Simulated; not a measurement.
# LiBi2OsAs6, r2SCAN with spin-orbit coupling: a self-consistent calculation at fixed positions

Program: an electronic-structure code (development build), plane waves with its own PAW datasets. The cell is a known structure type with other elements put in, at an estimated volume. It was generated, and needn't be a real material.

## Input

Lengths are in Å, energies in eV and positions fractional. Keys for the starting density, mixing and convergence are left out.

```yaml
crystal:
  lattice:
    - [0.0, 4.540718, 4.540718]
    - [4.540718, 0.0, 4.540718]
    - [4.540718, 4.540718, 0.0]
  atoms:
    - { symbol: Li, position: [0.5, 0.5, 0.5] }
    - { symbol: Bi, position: [0.25, 0.25, 0.25] }
    - { symbol: Bi, position: [0.75, 0.75, 0.75] }
    - { symbol: Os, position: [0.0, 0.0, 0.0] }
    - { symbol: As, position: [0.767, 0.233, 0.233] }
    - { symbol: As, position: [0.233, 0.767, 0.233] }
    - { symbol: As, position: [0.233, 0.767, 0.767] }
    - { symbol: As, position: [0.767, 0.233, 0.767] }
    - { symbol: As, position: [0.233, 0.233, 0.767] }
    - { symbol: As, position: [0.767, 0.767, 0.233] }
kpoints:
  mp_grid: { grid: [4, 4, 4], shift: [0.0, 0.0, 0.0] }
magnetization:
  noncollinear: true
  spin_orbit: true
scf:
  occupations: { method: fermi_dirac }
hamiltonian:
  pseudopotentials: { kind: paw_fr }
  xc: r2scan
basis:
  ecutwfc: 500
```

## Result

- Free energy: -65491.5728 eV per cell, -6549.1573 eV per atom (its zero depends on the PAW datasets)
- Energy extrapolated to zero smearing: -65491.5032 eV per cell
- Valence electrons: 139
- k-points at the start of the run: 8
- Spin: spinor wavefunctions, with every site's spin moment under 0.01 μB

Electrons near each atom are the smooth valence density's integral over a sphere (radii in Å: Li 1.40, Bi 1.40, Os 1.40, As 1.40). The spheres may overlap, only waves up to 11 Å⁻¹ are summed, and the values aren't ionic charges.

| Atom | Electrons |
|---|---|
| Li 1 | 3.37 |
| Bi 2 | 12.85 |
| Bi 3 | 12.85 |
| Os 4 | 17.03 |
| As 5 | 14.48 |
| As 6 | 14.48 |
| As 7 | 14.48 |
| As 8 | 14.48 |
| As 9 | 14.48 |
| As 10 | 14.48 |

Long-wave Fourier components of the smooth valence density, as its integral over the cell times exp(-iG·r), in electrons:

| h k l | d, Å | Re | Im |
|---|---|---|---|
| 0 0 1 | 5.243 | 18.9 | 0.00 |
| 0 1 0 | 5.243 | 18.9 | 0.00 |
| 1 0 0 | 5.243 | 18.9 | 0.00 |
| 1 1 1 | 5.243 | 18.9 | 0.00 |
| 0 1 1 | 4.541 | 17.9 | 0.00 |
| 1 0 1 | 4.541 | 17.9 | 0.00 |
| 1 1 0 | 4.541 | 17.9 | 0.00 |
| 0 1 -1 | 3.211 | 8.72 | 0.00 |
| 1 0 -1 | 3.211 | 8.72 | 0.00 |
| 1 1 2 | 3.211 | 8.72 | 0.00 |
| 1 2 1 | 3.211 | 8.72 | 0.00 |
| 1 -1 0 | 3.211 | 8.72 | 0.00 |
| 2 1 1 | 3.211 | 8.72 | 0.00 |
| 0 1 2 | 2.738 | 4.76 | 0.00 |

This state isn't known to be the ground state.
